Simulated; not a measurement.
# I4Tl2Pd2, a composed functional: a self-consistent calculation at fixed positions

Program: an electronic-structure code (development build), plane waves with its own PAW datasets. The cell is a known structure type with other elements put in, at an estimated volume. It was generated, and needn't be a real material.

## Input

Lengths are in Å, energies in eV and positions fractional. Keys for the starting density, mixing and convergence are left out.

```yaml
crystal:
  lattice:
    - [-4.08523257, 4.08523257, 3.75214479]
    - [4.08523257, -4.08523257, 3.75214479]
    - [4.08523257, 4.08523257, -3.75214479]
  atoms:
    - { symbol: I, position: [0.682, 0.182, 0.864] }
    - { symbol: I, position: [0.182, 0.318, 0.5] }
    - { symbol: I, position: [0.318, 0.818, 0.136] }
    - { symbol: I, position: [0.818, 0.682, 0.5] }
    - { symbol: Tl, position: [0.25, 0.25, 0.0] }
    - { symbol: Tl, position: [0.75, 0.75, 0.0] }
    - { symbol: Pd, position: [0.25, 0.75, 0.5] }
    - { symbol: Pd, position: [0.75, 0.25, 0.5] }
kpoints:
  mp_grid: { grid: [3, 3, 3], shift: [0.0, 0.0, 0.0] }
magnetization:
  spin_polarized: false
scf:
  occupations: { method: fermi_dirac }
  lower_state_search: "off"
hamiltonian:
  pseudopotentials: { kind: paw }
  xc: { exchange: { pbe: 0.64, rpw86: 0.36 }, correlation: pbe }
basis:
  ecutwfc: 420
```

## Result

- Free energy: -67055.2167 eV per cell, -8381.9021 eV per atom (its zero depends on the PAW datasets)
- Energy extrapolated to zero smearing: -67055.0809 eV per cell
- Valence electrons: 130
- k-points at the start of the run: 6
- Spin: not polarised

Electrons near each atom are the smooth valence density's integral over a sphere (radii in Å: I 1.40, Tl 1.40, Pd 1.40). The spheres may overlap, only waves up to 11 Å⁻¹ are summed, and the values aren't ionic charges.

| Atom | Electrons |
|---|---|
| I 1 | 15.06 |
| I 2 | 15.06 |
| I 3 | 15.06 |
| I 4 | 15.06 |
| Tl 5 | 11.15 |
| Tl 6 | 11.15 |
| Pd 7 | 17.07 |
| Pd 8 | 17.07 |

Long-wave Fourier components of the smooth valence density, as its integral over the cell times exp(-iG·r), in electrons:

| h k l | d, Å | Re | Im |
|---|---|---|---|
| 0 0 1 | 5.777 | -20.4 | 0.00 |
| 1 -1 0 | 5.777 | -20.4 | 0.00 |
| 1 -1 -1 | 4.085 | 13.0 | 0.00 |
| 1 -1 1 | 4.085 | 13.0 | 0.00 |
| 1 1 -1 | 3.752 | 3.84 | 0.00 |
| 2 -1 -1 | 3.285 | -29.8 | 0.00 |
| 0 1 1 | 3.285 | 29.8 | 0.00 |
| 0 1 -2 | 3.285 | -29.8 | 0.00 |
| 1 0 1 | 3.285 | -29.8 | 0.00 |
| 1 0 -2 | 3.285 | 29.8 | 0.00 |
| 1 -2 0 | 3.285 | -29.8 | 0.00 |
| 1 -2 1 | 3.285 | 29.8 | 0.00 |
| 2 -1 0 | 3.285 | 29.8 | 0.00 |
| 0 2 -1 | 3.147 | 2.51 | 0.00 |

This state isn't known to be the ground state.
